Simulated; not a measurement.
# PrFeO2, PBE +U: a self-consistent calculation at fixed positions

Program: an electronic-structure code (development build), plane waves with its own PAW datasets. The cell is a known structure type with other elements put in, then strained and with its atoms displaced. It was generated, and needn't be a real material.

## Input

Lengths are in Å, energies in eV and positions fractional. Keys for the starting density, mixing and convergence are left out.

```yaml
crystal:
  lattice:
    - [3.993393, -0.039111, 0.032284]
    - [-0.039111, 3.983014, -0.040228]
    - [0.028108, -0.035024, 3.541759]
  atoms:
    - { symbol: Pr, position: [0.487146, 0.483492, 0.491412], spin: 2, spin_axis: [0.45138, -0.01314, 0.89224] }
    - { symbol: Fe, position: [0.003052, 0.997378, 0.973889], spin: 4, spin_axis: [0.44294, 0.0045, -0.89654] }
    - { symbol: O, position: [0.507346, 0.995753, 0.9931] }
    - { symbol: O, position: [0.99773, 0.499432, 0.008416] }
kpoints:
  mp_grid: { grid: [5, 5, 5], shift: [0.0, 0.0, 0.0] }
magnetization:
  noncollinear: true
  spin_orbit: false
scf:
  occupations: { method: fermi_dirac, width: 0.0328 }
hamiltonian:
  pseudopotentials: { kind: paw }
  xc: pbe
  hubbard:
    projectors: all-electron-ortho-atomic
    sites:
      - { species: Fe, l: d, u_eff: 3.37 }
      - { species: Pr, l: f, u_eff: 6.92 }
basis:
  ecutwfc: 420
```

## Result

- Free energy: -12550.6585 eV per cell, -3137.6646 eV per atom (its zero depends on the PAW datasets)
- Energy extrapolated to zero smearing: -12550.6574 eV per cell
- Valence electrons: 41
- k-points at the start of the run: 125
- Spin: spinor wavefunctions
- Total spin moment of the cell: about (0.3, 0.0, -1.3) μB

Electrons near each atom are the smooth valence density's integral over a sphere (radii in Å: Pr 1.40, Fe 1.40, O 0.95). The spheres may overlap, only waves up to 11 Å⁻¹ are summed, and the values aren't ionic charges. The spin moments are the program's own, under a smooth weight round each atom that overlaps its neighbours', so an atom can show some of a neighbour's spin and they needn't add up to the total.

| Atom | Electrons | Spin moment (x, y, z), μB |
|---|---|---|
| Pr 1 | 10.29 | -0.39, -0.01, 1.85 |
| Fe 2 | 15.87 | 0.67, 0.02, -3.10 |
| O 3 | 5.70 | 0.07, 0.00, -0.31 |
| O 4 | 5.70 | 0.07, 0.00, -0.32 |

Eigenvalues of the Hubbard occupation matrices (spin and orbital together):

- Pr 1 4f: 0.00 0.00 0.00 0.01 0.01 0.01 0.01 0.01 0.01 0.01 0.01 0.02 1.00 1.00
- Fe 2 3d: 0.06 0.06 0.16 0.30 0.94 0.94 0.98 0.99 0.99 0.99

Long-wave Fourier components of the smooth valence density, as its integral over the cell times exp(-iG·r), in electrons:

| h k l | d, Å | Re | Im |
|---|---|---|---|
| 1 0 0 | 3.992 | 5.33 | -0.57 |
| 0 1 0 | 3.982 | 5.35 | -0.47 |
| 0 0 1 | 3.541 | 15.1 | 1.59 |
| 1 -1 0 | 2.847 | 7.63 | -0.25 |
| 1 1 0 | 2.792 | 7.21 | 0.89 |
| 0 1 -1 | 2.672 | 15.1 | -1.64 |
| 1 0 1 | 2.670 | 15.0 | 2.01 |
| 1 0 -1 | 2.629 | 14.8 | -1.15 |
| 0 1 1 | 2.620 | 14.7 | 3.08 |
| 1 -1 1 | 2.247 | -1.04 | 1.37 |
| 1 1 -1 | 2.196 | -0.91 | -1.94 |
| 1 -1 -1 | 2.192 | -0.90 | -1.42 |
| 1 1 1 | 2.190 | -0.83 | 0.77 |
| 2 0 0 | 1.996 | 16.9 | -0.14 |

This state isn't known to be the ground state. An open f shell has many self-consistent states, and a run often ends in a higher one.
